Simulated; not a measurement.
# Ge2Au2Dy2, PBE +U: a self-consistent calculation at fixed positions

Program: an electronic-structure code (development build), plane waves with its own PAW datasets. The cell matches entry 1510120 of the Crystallography Open Database, at 1.027 times its volume per atom.

## Input

Lengths are in Å, energies in eV and positions fractional. Keys for the starting density, mixing and convergence are left out.

```yaml
crystal:
  lattice:
    - [4.45057663, 0.0, 0.0]
    - [-2.22528832, 3.85431439, 0.0]
    - [0.0, 0.0, 7.35238085]
  atoms:
    - { symbol: Ge, position: [0.3333, 0.6667, 0.48] }
    - { symbol: Ge, position: [0.6666, 0.3333, 0.98] }
    - { symbol: Au, position: [0.3333, 0.6667, 0.046] }
    - { symbol: Au, position: [0.6666, 0.3333, 0.546] }
    - { symbol: Dy, position: [0.0, 0.0, 0.0], spin: 5.0 }
    - { symbol: Dy, position: [0.0, 0.0, 0.5], spin: 5.0 }
kpoints:
  mp_grid: { grid: [5, 5, 3], shift: [0.0, 0.0, 0.0] }
magnetization:
  spin_polarized: true
scf:
  occupations: { method: fermi_dirac, width: 0.0241 }
hamiltonian:
  pseudopotentials: { kind: paw }
  xc: pbe
  hubbard:
    projectors: all-electron-ortho-atomic
    sites: [{ species: Dy, l: f, u_eff: 7.45 }]
basis:
  ecutwfc: 420
```

## Result

- Free energy: -56094.3743 eV per cell, -9349.0624 eV per atom (its zero depends on the PAW datasets)
- Energy extrapolated to zero smearing: -56094.3707 eV per cell
- Valence electrons: 106
- k-points at the start of the run: 24
- Spin: collinear
- Total spin moment of the cell: about 10.4 μB

Electrons near each atom are the smooth valence density's integral over a sphere (radii in Å: Ge 1.40, Au 1.40, Dy 1.40). The spheres may overlap, only waves up to 11 Å⁻¹ are summed, and the values aren't ionic charges. The spin moments are the program's own, from other spheres that don't overlap.

| Atom | Electrons | Spin moment, μB |
|---|---|---|
| Ge 1 | 13.35 | -0.04 |
| Ge 2 | 13.35 | -0.04 |
| Au 3 | 18.27 | -0.02 |
| Au 4 | 18.27 | -0.02 |
| Dy 5 | 18.33 | 5.06 |
| Dy 6 | 18.33 | 5.06 |

Long-wave Fourier components of the smooth valence density, as its integral over the cell times exp(-iG·r), in electrons:

| h k l | d, Å | Re | Im |
|---|---|---|---|
| 0 1 0 | 3.854 | 4.10 | 0.00 |
| 1 0 0 | 3.854 | 4.08 | -0.01 |
| 1 -1 0 | 3.854 | 4.08 | -0.01 |
| 0 0 2 | 3.676 | 72.3 | -9.52 |
| 0 1 1 | 3.414 | 8.62 | 3.71 |
| 0 1 -1 | 3.414 | -8.62 | 3.71 |
| 1 0 1 | 3.414 | -8.62 | -3.71 |
| 1 0 -1 | 3.414 | 8.62 | -3.70 |
| 1 -1 1 | 3.414 | 8.62 | 3.71 |
| 1 -1 -1 | 3.414 | -8.62 | 3.70 |
| 0 1 2 | 2.660 | 5.55 | 3.38 |
| 0 1 -2 | 2.660 | 5.55 | -3.38 |
| 1 0 2 | 2.660 | 5.54 | 3.37 |
| 1 0 -2 | 2.660 | 5.54 | -3.39 |

This state isn't known to be the ground state. An open f shell has many self-consistent states, and a run often ends in a higher one.
